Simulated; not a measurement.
# Bi2O4Br2Sr2, r2SCAN: a self-consistent calculation at fixed positions

Program: an electronic-structure code (development build), plane waves with its own PAW datasets. The cell is a slab in vacuum. It was generated, and needn't be a real material.

## Input

Lengths are in Å, energies in eV and positions fractional. Keys for the starting density, mixing and convergence are left out.

```yaml
crystal:
  lattice:
    - [5.72298, 0.0, 0.0]
    - [2.857078, 6.366915, 0.0]
    - [0.0, 0.0, 23.18688193]
  atoms:
    - { symbol: Bi, position: [0.077572, 0.79705, 0.48057328] }
    - { symbol: Bi, position: [0.929928, 0.174026, 0.58320041] }
    - { symbol: O, position: [0.196215, 0.012514, 0.53646832] }
    - { symbol: O, position: [0.74453, 0.009203, 0.40936929] }
    - { symbol: O, position: [0.725416, 0.033527, 0.53708511] }
    - { symbol: O, position: [0.241058, 0.005146, 0.41255031] }
    - { symbol: Br, position: [0.695266, 0.57477, 0.47206031] }
    - { symbol: Br, position: [0.253574, 0.488753, 0.59063071] }
    - { symbol: Sr, position: [0.389113, 0.233821, 0.4898145] }
    - { symbol: Sr, position: [0.586709, 0.834978, 0.582124] }
kpoints:
  mp_grid: { grid: [4, 3, 1], shift: [0.0, 0.5, 0.0] }
magnetization:
  spin_polarized: false
scf:
  occupations: { method: fermi_dirac }
hamiltonian:
  pseudopotentials: { kind: paw }
  xc: r2scan
basis:
  ecutwfc: 500
```

## Result

- Free energy: -39790.5275 eV per cell, -3979.0528 eV per atom (its zero depends on the PAW datasets)
- Energy extrapolated to zero smearing: -39790.4309 eV per cell
- Valence electrons: 88
- k-points at the start of the run: 7
- Spin: not polarised

Electrons near each atom are the smooth valence density's integral over a sphere (radii in Å: Bi 1.40, O 0.95, Br 1.40, Sr 1.40). The spheres may overlap, only waves up to 11 Å⁻¹ are summed, and the values aren't ionic charges.

| Atom | Electrons |
|---|---|
| Bi 1 | 12.55 |
| Bi 2 | 13.29 |
| O 3 | 5.91 |
| O 4 | 5.30 |
| O 5 | 5.83 |
| O 6 | 5.29 |
| Br 7 | 6.08 |
| Br 8 | 6.15 |
| Sr 9 | 8.17 |
| Sr 10 | 8.21 |

Long-wave Fourier components of the smooth valence density, as the integral over the cell of the density times exp(-iG·r), in electrons:

| h k l | d, Å | Re | Im |
|---|---|---|---|
| 0 0 1 | 23.187 | -80.1 | 8.42 |
| 0 0 2 | 11.593 | 59.4 | -13.7 |
| 0 0 3 | 7.729 | -32.9 | 14.3 |
| 0 1 0 | 6.367 | 26.3 | -0.38 |
| 0 1 1 | 6.140 | -19.7 | -1.85 |
| 0 1 -1 | 6.140 | -27.7 | 1.20 |
| 0 0 4 | 5.797 | 8.77 | -10.8 |
| 0 1 2 | 5.581 | 9.74 | 3.74 |
| 0 1 -2 | 5.581 | 23.8 | 0.51 |
| 1 0 0 | 5.221 | 8.31 | -1.32 |
| 1 1 0 | 5.219 | 7.07 | 2.91 |
| 1 0 1 | 5.094 | -8.93 | 3.54 |
| 1 0 -1 | 5.094 | -6.10 | -0.17 |
| 1 1 1 | 5.091 | -3.80 | -2.16 |

This state isn't known to be the ground state.
